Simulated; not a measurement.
# Ni6P2, PBEsol: a self-consistent calculation at fixed positions

Program: an electronic-structure code (development build), plane waves with its own PAW datasets. The cell is a known structure type with other elements put in, at an estimated volume. It was generated, and needn't be a real material.

## Input

Lengths are in Å, energies in eV and positions fractional. Keys for the starting density, mixing and convergence are left out.

```yaml
crystal:
  lattice:
    - [3.874338, 0.0, 0.0]
    - [-1.937169, 3.355279, 0.0]
    - [0.0, 0.0, 6.803761]
  atoms:
    - { symbol: Ni, position: [0.0, 0.0, 0.2] }
    - { symbol: Ni, position: [0.0, 0.0, 0.8] }
    - { symbol: P, position: [0.3333, 0.6667, 0.29] }
    - { symbol: P, position: [0.6667, 0.3333, 0.71] }
    - { symbol: Ni, position: [0.3333, 0.6667, 0.58] }
    - { symbol: Ni, position: [0.6667, 0.3333, 0.42] }
    - { symbol: Ni, position: [0.3333, 0.6667, 0.96] }
    - { symbol: Ni, position: [0.6667, 0.3333, 0.04] }
kpoints:
  mp_grid: { grid: [5, 5, 3], shift: [0.0, 0.0, 0.5] }
magnetization:
  spin_polarized: false
scf:
  occupations: { method: fermi_dirac, width: 0.0131 }
  lower_state_search: "off"
hamiltonian:
  pseudopotentials: { kind: paw }
  xc: pbesol
basis:
  ecutwfc: 420
```

## Result

- Free energy: -36312.4538 eV per cell, -4539.0567 eV per atom (its zero depends on the PAW datasets)
- Energy extrapolated to zero smearing: -36312.4529 eV per cell
- Valence electrons: 118
- k-points at the start of the run: 24
- Spin: not polarised

Electrons near each atom are the smooth valence density's integral over a sphere (radii in Å: Ni 1.38, P 1.39). The spheres may overlap, only waves up to 11 Å⁻¹ are summed, and the values aren't ionic charges.

| Atom | Electrons |
|---|---|
| Ni 1 | 18.01 |
| Ni 2 | 18.01 |
| P 3 | 5.46 |
| P 4 | 5.46 |
| Ni 5 | 18.33 |
| Ni 6 | 18.33 |
| Ni 7 | 18.14 |
| Ni 8 | 18.14 |

Long-wave Fourier components of the smooth valence density, as the integral over the cell of the density times exp(-iG·r), in electrons:

| h k l | d, Å | Re | Im |
|---|---|---|---|
| 0 0 1 | 6.804 | 11.6 | 0.00 |
| 0 0 2 | 3.402 | 13.7 | 0.00 |
| 1 0 0 | 3.355 | -2.10 | 0.00 |
| 0 1 0 | 3.355 | -2.10 | 0.00 |
| 1 -1 0 | 3.355 | -2.14 | 0.00 |
| 0 1 1 | 3.009 | -6.66 | 0.00 |
| 0 1 -1 | 3.009 | 21.9 | 0.00 |
| 1 0 1 | 3.009 | 21.9 | 0.00 |
| 1 0 -1 | 3.009 | -6.66 | 0.00 |
| 1 -1 1 | 3.009 | -6.66 | 0.00 |
| 1 -1 -1 | 3.009 | 21.9 | 0.00 |
| 0 1 2 | 2.389 | -28.7 | 0.00 |
| 0 1 -2 | 2.389 | -42.2 | 0.00 |
| 1 0 2 | 2.389 | -42.2 | 0.00 |

This state isn't known to be the ground state. Spin polarisation was switched off, and a magnetic state may lie much lower.
